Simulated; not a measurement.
# GeBaP2O8, r2SCAN: a self-consistent calculation at fixed positions

Program: an electronic-structure code (development build), plane waves with its own PAW datasets. The cell is a known structure type with other elements put in, at an estimated volume, with no exact symmetry. It was generated, and needn't be a real material.

## Input

Lengths are in Å, energies in eV and positions fractional. Keys for the starting density, mixing and convergence are left out.

```yaml
crystal:
  lattice:
    - [3.96046836, 2.56809436, 0.05640811]
    - [3.87829062, -2.43910313, 0.03802847]
    - [0.56436618, -0.01704448, -7.54208047]
  atoms:
    - { symbol: Ge, position: [0.956608, 0.008923, 0.996793] }
    - { symbol: Ba, position: [0.010507, 0.961386, 0.514903] }
    - { symbol: P, position: [0.376166, 0.380045, 0.789833] }
    - { symbol: P, position: [0.648677, 0.606102, 0.169817] }
    - { symbol: O, position: [0.199497, 0.247721, 0.925784] }
    - { symbol: O, position: [0.793737, 0.774828, 0.053627] }
    - { symbol: O, position: [0.298963, 0.322902, 0.608903] }
    - { symbol: O, position: [0.693953, 0.68487, 0.358958] }
    - { symbol: O, position: [0.751745, 0.22743, 0.822681] }
    - { symbol: O, position: [0.746929, 0.255671, 0.179819] }
    - { symbol: O, position: [0.285099, 0.790845, 0.188882] }
    - { symbol: O, position: [0.261016, 0.722761, 0.794564] }
kpoints:
  mp_grid: { grid: [4, 4, 3], shift: [0.0, 0.5, 0.0] }
magnetization:
  spin_polarized: false
scf:
  occupations: { method: fermi_dirac }
  lower_state_search: "off"
hamiltonian:
  pseudopotentials: { kind: paw }
  xc: r2scan
basis:
  ecutwfc: 500
```

## Result

- Free energy: -16339.8911 eV per cell, -1361.6576 eV per atom (its zero depends on the PAW datasets)
- Energy extrapolated to zero smearing: -16339.8911 eV per cell
- Valence electrons: 82
- k-points at the start of the run: 24
- Spin: not polarised

Electrons near each atom are the smooth valence density's integral over a sphere (radii in Å: Ge 1.40, Ba 1.40, P 1.39, O 0.95). The spheres may overlap, only waves up to 11 Å⁻¹ are summed, and the values aren't ionic charges.

| Atom | Electrons |
|---|---|
| Ge 1 | 15.46 |
| Ba 2 | 7.40 |
| P 3 | 10.17 |
| P 4 | 10.39 |
| O 5 | 5.99 |
| O 6 | 6.27 |
| O 7 | 5.96 |
| O 8 | 5.93 |
| O 9 | 6.03 |
| O 10 | 6.08 |
| O 11 | 5.91 |
| O 12 | 6.10 |

Long-wave Fourier components of the smooth valence density, as the integral over the cell of the density times exp(-iG·r), in electrons:

| h k l | d, Å | Re | Im |
|---|---|---|---|
| 0 0 1 | 7.548 | 18.7 | 1.33 |
| 1 0 0 | 4.281 | 10.8 | 2.82 |
| 0 1 0 | 4.153 | 9.72 | 0.42 |
| 1 1 0 | 3.910 | 18.1 | 2.42 |
| 0 0 2 | 3.774 | 4.80 | -1.02 |
| 1 0 1 | 3.770 | 22.8 | 7.50 |
| 0 1 1 | 3.700 | 21.6 | -2.54 |
| 1 0 -1 | 3.679 | -5.06 | 3.82 |
| 0 1 -1 | 3.580 | -3.44 | -1.12 |
| 1 1 1 | 3.565 | -1.18 | 1.78 |
| 1 1 -1 | 3.386 | 19.5 | -0.69 |
| 1 0 2 | 2.872 | 14.2 | 3.83 |
| 0 1 2 | 2.849 | 14.0 | -2.17 |
| 1 1 2 | 2.805 | -1.08 | 3.25 |

This state isn't known to be the ground state.
